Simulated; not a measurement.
# S4Ba2Co2, revPBE with spin-orbit coupling: a self-consistent calculation at fixed positions

Program: an electronic-structure code (development build), plane waves with its own PAW datasets. The cell is a known structure type with other elements put in, at an estimated volume. It was generated, and needn't be a real material.

## Input

Lengths are in Å, energies in eV and positions fractional. Keys for the starting density, mixing and convergence are left out.

```yaml
crystal:
  lattice:
    - [4.386035, 0.0, 0.0]
    - [0.0, 4.386035, 0.0]
    - [0.0, 0.0, 8.804743]
  atoms:
    - { symbol: S, position: [0.75, 0.25, 0.5] }
    - { symbol: S, position: [0.25, 0.75, 0.5] }
    - { symbol: S, position: [0.25, 0.25, 0.1528] }
    - { symbol: S, position: [0.75, 0.75, 0.8472] }
    - { symbol: Ba, position: [0.25, 0.25, 0.8048] }
    - { symbol: Ba, position: [0.75, 0.75, 0.1952] }
    - { symbol: Co, position: [0.25, 0.25, 0.4135], spin: 3, spin_axis: [0.0, 0.0, 1.0] }
    - { symbol: Co, position: [0.75, 0.75, 0.5865], spin: -3, spin_axis: [0.0, 0.0, 1.0] }
kpoints:
  mp_grid: { grid: [4, 4, 2], shift: [0.0, 0.0, 0.0] }
magnetization:
  noncollinear: true
  spin_orbit: true
scf:
  occupations: { method: fermi_dirac }
hamiltonian:
  pseudopotentials: { kind: paw_fr }
  xc: revpbe
basis:
  ecutwfc: 420
```

## Result

- Free energy: -25809.3723 eV per cell, -3226.1715 eV per atom (its zero depends on the PAW datasets)
- Energy extrapolated to zero smearing: -25809.2965 eV per cell
- Valence electrons: 78
- k-points at the start of the run: 12
- Spin: spinor wavefunctions
- Total spin moment of the cell: about (0.0, 0.0, 0.0) μB

Electrons near each atom are the smooth valence density's integral over a sphere (radii in Å: S 1.32, Ba 1.40, Co 1.39). The spheres may overlap, only waves up to 11 Å⁻¹ are summed, and the values aren't ionic charges. The spin moments are the program's own, under a smooth weight round each atom that overlaps its neighbours', so an atom can show some of a neighbour's spin and they needn't add up to the total.

| Atom | Electrons | Spin moment (x, y, z), μB |
|---|---|---|
| S 1 | 5.49 | 0.00, 0.00, 0.00 |
| S 2 | 5.49 | 0.00, 0.00, 0.00 |
| S 3 | 5.41 | 0.00, 0.00, 0.07 |
| S 4 | 5.41 | 0.00, 0.00, -0.07 |
| Ba 5 | 7.42 | 0.00, 0.00, 0.01 |
| Ba 6 | 7.42 | 0.00, 0.00, -0.01 |
| Co 7 | 16.88 | 0.00, 0.00, 1.08 |
| Co 8 | 16.88 | 0.00, 0.00, -1.08 |

Long-wave Fourier components of the smooth valence density, as its integral over the cell times exp(-iG·r), in electrons:

| h k l | d, Å | Re | Im |
|---|---|---|---|
| 0 0 1 | 8.805 | -26.7 | 0.00 |
| 0 0 2 | 4.402 | 9.91 | 0.00 |
| 0 1 1 | 3.926 | -11.2 | 0.00 |
| 0 1 -1 | 3.926 | 11.2 | 0.00 |
| 1 0 1 | 3.926 | -11.2 | 0.00 |
| 1 0 -1 | 3.926 | 11.2 | 0.00 |
| 0 1 2 | 3.107 | 21.9 | 0.00 |
| 0 1 -2 | 3.107 | -21.9 | 0.00 |
| 1 0 2 | 3.107 | 21.9 | 0.00 |
| 1 0 -2 | 3.107 | -21.9 | 0.00 |
| 1 1 0 | 3.101 | -33.0 | 0.00 |
| 1 -1 0 | 3.101 | 33.0 | 0.00 |
| 0 0 3 | 2.935 | -14.2 | 0.00 |
| 1 1 1 | 2.925 | 11.1 | 0.00 |

This state isn't known to be the ground state.
